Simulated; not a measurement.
# Al2HgSe4, B3LYP: a self-consistent calculation at fixed positions

Program: an electronic-structure code (development build), plane waves with its own PAW datasets. The cell is strained, with displaced atoms. It was generated, and needn't be a real material.

## Input

Lengths are in Å, energies in eV and positions fractional. Keys for the starting density, mixing and convergence are left out.

```yaml
crystal:
  lattice:
    - [-0.004684, 5.808425, 0.004763]
    - [5.810857, -0.004684, 0.014005]
    - [2.889911, 2.89739, -5.436657]
  atoms:
    - { symbol: Al, position: [0.783381, 0.200185, 0.55211] }
    - { symbol: Hg, position: [0.005089, 0.004533, 0.010507] }
    - { symbol: Se, position: [0.395409, 0.394158, 0.756285] }
    - { symbol: Se, position: [0.624042, 0.109825, 0.28977] }
    - { symbol: Se, position: [0.862851, 0.881693, 0.723755] }
    - { symbol: Se, position: [0.144175, 0.601653, 0.240501] }
    - { symbol: Al, position: [0.425666, 0.416283, 0.040903] }
kpoints:
  mp_grid: { grid: [2, 2, 2], shift: [0, 0, 0] }
magnetization:
  spin_polarized: false
scf:
  occupations: { method: fermi_dirac, width: 0.0764 }
hamiltonian:
  pseudopotentials: { kind: paw }
  xc: b3lyp
basis:
  ecutwfc: 420
```

## Result

The hybrid ran on the mesh above. Its free energy and density were then corrected to a 4×4×4 mesh, by adding the change that a BLYP run showed between the two meshes.

- Free energy: -36830.1449 eV per cell, -5261.4493 eV per atom (its zero depends on the PAW datasets)
- Valence electrons: 90
- k-points at the start of the run: 8
- Spin: not polarised

Electrons near each atom are the smooth valence density's integral over a sphere (radii in Å: Al 1.40, Hg 1.40, Se 1.40). The spheres may overlap, only waves up to 11 Å⁻¹ are summed, and the values aren't ionic charges.

| Atom | Electrons |
|---|---|
| Al 1 | 2.79 |
| Hg 2 | 18.68 |
| Se 3 | 15.29 |
| Se 4 | 15.11 |
| Se 5 | 15.35 |
| Se 6 | 15.23 |
| Al 7 | 2.50 |

Long-wave Fourier components of the smooth valence density, as its integral over the cell times exp(-iG·r), in electrons:

| h k l | d, Å | Re | Im |
|---|---|---|---|
| 0 0 1 | 5.446 | 12.6 | -0.74 |
| 0 1 0 | 5.137 | 14.7 | -2.42 |
| 1 0 0 | 5.129 | 12.4 | 1.18 |
| 1 0 1 | 5.122 | 11.9 | -9.39 |
| 0 1 1 | 5.117 | 8.62 | 0.32 |
| 1 -1 0 | 4.111 | 15.7 | 6.56 |
| 1 1 1 | 4.105 | 15.3 | -0.58 |
| 1 1 0 | 3.285 | 15.4 | 45.7 |
| 1 -1 1 | 3.285 | 17.9 | 43.3 |
| 1 -1 -1 | 3.278 | 12.5 | -44.7 |
| 1 1 2 | 3.271 | 11.7 | -46.4 |
| 0 1 -1 | 3.086 | 8.43 | 0.88 |
| 1 0 -1 | 3.081 | 15.9 | -3.63 |
| 1 0 2 | 3.076 | 13.2 | -9.05 |

This state isn't known to be the ground state.
